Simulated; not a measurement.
# Ho2N2, r2SCAN with spin-orbit coupling: a self-consistent calculation at fixed positions

Program: an electronic-structure code (development build), plane waves with its own PAW datasets. The cell is strained, with displaced atoms. It was generated, and needn't be a real material.

## Input

Lengths are in Å, energies in eV and positions fractional. Keys for the starting density, mixing and convergence are left out.

```yaml
crystal:
  lattice:
    - [-2.459466, 0.028649, 2.465509]
    - [2.45204, -0.009705, 2.458084]
    - [-0.038355, 5.005976, 0.018944]
  atoms:
    - { symbol: Ho, position: [0.018225, 0.062472, 0.956252], spin: 4, spin_axis: [-0.00766, 0.99996, 0.00378] }
    - { symbol: Ho, position: [0.476519, 0.425609, 0.464219], spin: 4, spin_axis: [-0.00766, 0.99996, 0.00378] }
    - { symbol: "N", position: [0.98118, 0.052226, 0.494249] }
    - { symbol: "N", position: [0.458672, 0.510648, 0.030834] }
kpoints:
  mp_grid: { grid: [5, 5, 4], shift: [0.5, 0.0, 0.5] }
magnetization:
  noncollinear: true
  spin_orbit: true
scf:
  occupations: { method: fermi_dirac }
hamiltonian:
  pseudopotentials: { kind: paw_fr }
  xc: r2scan
basis:
  ecutwfc: 500
```

## Result

- Free energy: -23398.1852 eV per cell, -5849.5463 eV per atom (its zero depends on the PAW datasets)
- Energy extrapolated to zero smearing: -23398.1851 eV per cell
- Valence electrons: 52
- k-points at the start of the run: 100
- Spin: spinor wavefunctions
- Total spin moment of the cell: about (-0.1, 7.9, 0.0) μB

Electrons near each atom are the smooth valence density's integral over a sphere (radii in Å: Ho 1.40, N 1.02). The spheres may overlap, only waves up to 11 Å⁻¹ are summed, and the values aren't ionic charges. The spin moments are the program's own, under a smooth weight round each atom that overlaps its neighbours', so an atom can show some of a neighbour's spin and they needn't add up to the total.

| Atom | Electrons | Spin moment (x, y, z), μB |
|---|---|---|
| Ho 1 | 18.94 | -0.03, 3.81, 0.01 |
| Ho 2 | 19.14 | -0.03, 3.82, 0.01 |
| N 3 | 4.93 | 0.00, 0.12, 0.00 |
| N 4 | 4.89 | 0.00, 0.09, 0.00 |

Long-wave Fourier components of the smooth valence density, as its integral over the cell times exp(-iG·r), in electrons:

| h k l | d, Å | Re | Im |
|---|---|---|---|
| 0 0 1 | 5.005 | -0.33 | -0.22 |
| 1 0 0 | 3.482 | 0.17 | -4.41 |
| 0 1 0 | 3.472 | 0.22 | -13.3 |
| 1 0 1 | 2.881 | 18.3 | 6.09 |
| 0 1 -1 | 2.860 | 16.3 | -4.16 |
| 0 1 1 | 2.845 | 16.4 | 8.64 |
| 1 0 -1 | 2.837 | 18.4 | -7.67 |
| 0 0 2 | 2.503 | 26.2 | 10.2 |
| 1 1 0 | 2.462 | 25.2 | 1.00 |
| 1 -1 0 | 2.455 | 27.3 | 1.76 |
| 1 -1 1 | 2.218 | -1.23 | 5.62 |
| 1 1 1 | 2.216 | 3.18 | -9.58 |
| 1 1 -1 | 2.202 | -2.33 | -9.65 |
| 1 -1 -1 | 2.191 | 1.37 | 5.54 |

This state isn't known to be the ground state. An open f shell has many self-consistent states, and a run often ends in a higher one.
